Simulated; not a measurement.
# Li3LaBi2, r2SCAN: a self-consistent calculation at fixed positions

Program: an electronic-structure code (development build), plane waves with its own PAW datasets. The cell is strained, with displaced atoms. It was generated, and needn't be a real material.

## Input

Lengths are in Å, energies in eV and positions fractional. Keys for the starting density, mixing and convergence are left out.

```yaml
crystal:
  lattice:
    - [4.784648, 0.001787, 0.001834]
    - [-2.390776, 4.143253, -0.001589]
    - [0.002943, -0.001245, 7.676005]
  atoms:
    - { symbol: Li, position: [0.34332, 0.64884, 0.641403] }
    - { symbol: Li, position: [0.651344, 0.288048, 0.36796] }
    - { symbol: Li, position: [0.983281, 0.993798, 0.502485] }
    - { symbol: La, position: [0.999304, 0.984233, 0.004977] }
    - { symbol: Bi, position: [0.331207, 0.659054, 0.268636] }
    - { symbol: Bi, position: [0.688364, 0.35618, 0.755724] }
kpoints:
  mp_grid: { grid: [4, 4, 3], shift: [0.0, 0.0, 0.0] }
magnetization:
  spin_polarized: false
scf:
  occupations: { method: fermi_dirac, width: 0.0209 }
  lower_state_search: "off"
hamiltonian:
  pseudopotentials: { kind: paw }
  xc: r2scan
basis:
  ecutwfc: 500
```

## Result

- Free energy: -31707.3412 eV per cell, -5284.5569 eV per atom (its zero depends on the PAW datasets)
- Energy extrapolated to zero smearing: -31707.3412 eV per cell
- Valence electrons: 50
- k-points at the start of the run: 26
- Spin: not polarised

Electrons near each atom are the smooth valence density's integral over a sphere (radii in Å: Li 1.40, La 1.40, Bi 1.40). The spheres may overlap, only waves up to 11 Å⁻¹ are summed, and the values aren't ionic charges.

| Atom | Electrons |
|---|---|
| Li 1 | 2.66 |
| Li 2 | 2.66 |
| Li 3 | 2.43 |
| La 4 | 8.10 |
| Bi 5 | 13.04 |
| Bi 6 | 13.04 |

Long-wave Fourier components of the smooth valence density, as its integral over the cell times exp(-iG·r), in electrons:

| h k l | d, Å | Re | Im |
|---|---|---|---|
| 0 0 1 | 7.676 | 1.83 | -0.06 |
| 1 0 0 | 4.145 | -3.47 | 0.78 |
| 0 1 0 | 4.144 | -5.94 | 0.93 |
| 1 -1 0 | 4.142 | -4.22 | 0.11 |
| 0 0 2 | 3.838 | -12.7 | 2.68 |
| 1 0 1 | 3.648 | -9.51 | 1.97 |
| 0 1 -1 | 3.647 | -8.17 | 1.03 |
| 1 -1 1 | 3.647 | 19.1 | -2.04 |
| 1 0 -1 | 3.647 | 19.9 | 0.16 |
| 0 1 1 | 3.646 | 17.5 | -1.99 |
| 1 -1 -1 | 3.644 | -9.22 | -2.15 |
| 1 0 2 | 2.817 | 9.87 | -1.53 |
| 1 -1 2 | 2.817 | 14.4 | -2.27 |
| 0 1 -2 | 2.816 | 11.7 | 0.93 |

This state isn't known to be the ground state.
